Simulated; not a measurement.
# Sr2Au3S2C2, a composed functional: a self-consistent calculation at fixed positions

Program: an electronic-structure code (development build), plane waves with its own PAW datasets. The cell is a known structure type with other elements put in, then strained and with its atoms displaced. It was generated, and needn't be a real material.

## Input

Lengths are in Å, energies in eV and positions fractional. Keys for the starting density, mixing and convergence are left out.

```yaml
crystal:
  lattice:
    - [0.008018, 4.02358, -0.061201]
    - [4.039676, 0.008018, 0.098452]
    - [1.795077, 2.158009, -9.29042]
  atoms:
    - { symbol: Sr, position: [0.580974, 0.574237, 0.825706] }
    - { symbol: Sr, position: [0.396518, 0.410326, 0.188956] }
    - { symbol: Au, position: [0.994519, 0.989948, 0.983144] }
    - { symbol: S, position: [0.124379, 0.166412, 0.647497] }
    - { symbol: S, position: [0.794945, 0.894484, 0.310762] }
    - { symbol: Au, position: [0.208022, 0.780284, 0.510447] }
    - { symbol: Au, position: [0.768845, 0.18485, 0.507007] }
    - { symbol: C, position: [0.918624, 0.480806, 0.982212] }
    - { symbol: C, position: [0.517468, 0.017915, 0.991026] }
kpoints:
  mp_grid: { grid: [5, 5, 2], shift: [0.0, 0.5, 0.0] }
magnetization:
  spin_polarized: false
scf:
  occupations: { method: fermi_dirac }
  lower_state_search: "off"
hamiltonian:
  pseudopotentials: { kind: paw }
  xc: { exchange: { slater: 0.83, b88: 0.17 }, correlation: pbe }
basis:
  ecutwfc: 420
```

## Result

- Free energy: -47586.7304 eV per cell, -5287.4145 eV per atom (its zero depends on the PAW datasets)
- Energy extrapolated to zero smearing: -47586.6554 eV per cell
- Valence electrons: 97
- k-points at the start of the run: 26
- Spin: not polarised

Electrons near each atom are the smooth valence density's integral over a sphere (radii in Å: Sr 1.40, Au 1.40, S 1.32, C 1.06). The spheres may overlap, only waves up to 11 Å⁻¹ are summed, and the values aren't ionic charges.

| Atom | Electrons |
|---|---|
| Sr 1 | 8.35 |
| Sr 2 | 8.18 |
| Au 3 | 18.49 |
| S 4 | 5.77 |
| S 5 | 5.35 |
| Au 6 | 18.22 |
| Au 7 | 18.28 |
| C 8 | 3.75 |
| C 9 | 3.76 |

Long-wave Fourier components of the smooth valence density, as its integral over the cell times exp(-iG·r), in electrons:

| h k l | d, Å | Re | Im |
|---|---|---|---|
| 0 0 1 | 9.297 | -8.29 | 3.43 |
| 0 0 2 | 4.649 | 38.3 | 0.68 |
| 0 1 0 | 3.985 | 16.5 | -0.26 |
| 1 0 1 | 3.956 | 1.31 | 4.86 |
| 1 0 0 | 3.907 | 12.4 | 2.92 |
| 0 1 1 | 3.905 | -2.21 | 0.74 |
| 0 1 -1 | 3.461 | 0.49 | -0.17 |
| 1 0 2 | 3.422 | 12.1 | 1.62 |
| 1 0 -1 | 3.328 | 2.79 | -0.68 |
| 0 1 2 | 3.309 | 16.2 | 2.05 |
| 0 0 3 | 3.099 | -12.0 | 12.3 |
| 1 1 1 | 2.856 | -1.71 | -0.16 |
| 1 -1 0 | 2.842 | 0.03 | 1.69 |
| 0 1 -2 | 2.804 | 25.6 | 0.04 |

This state isn't known to be the ground state.
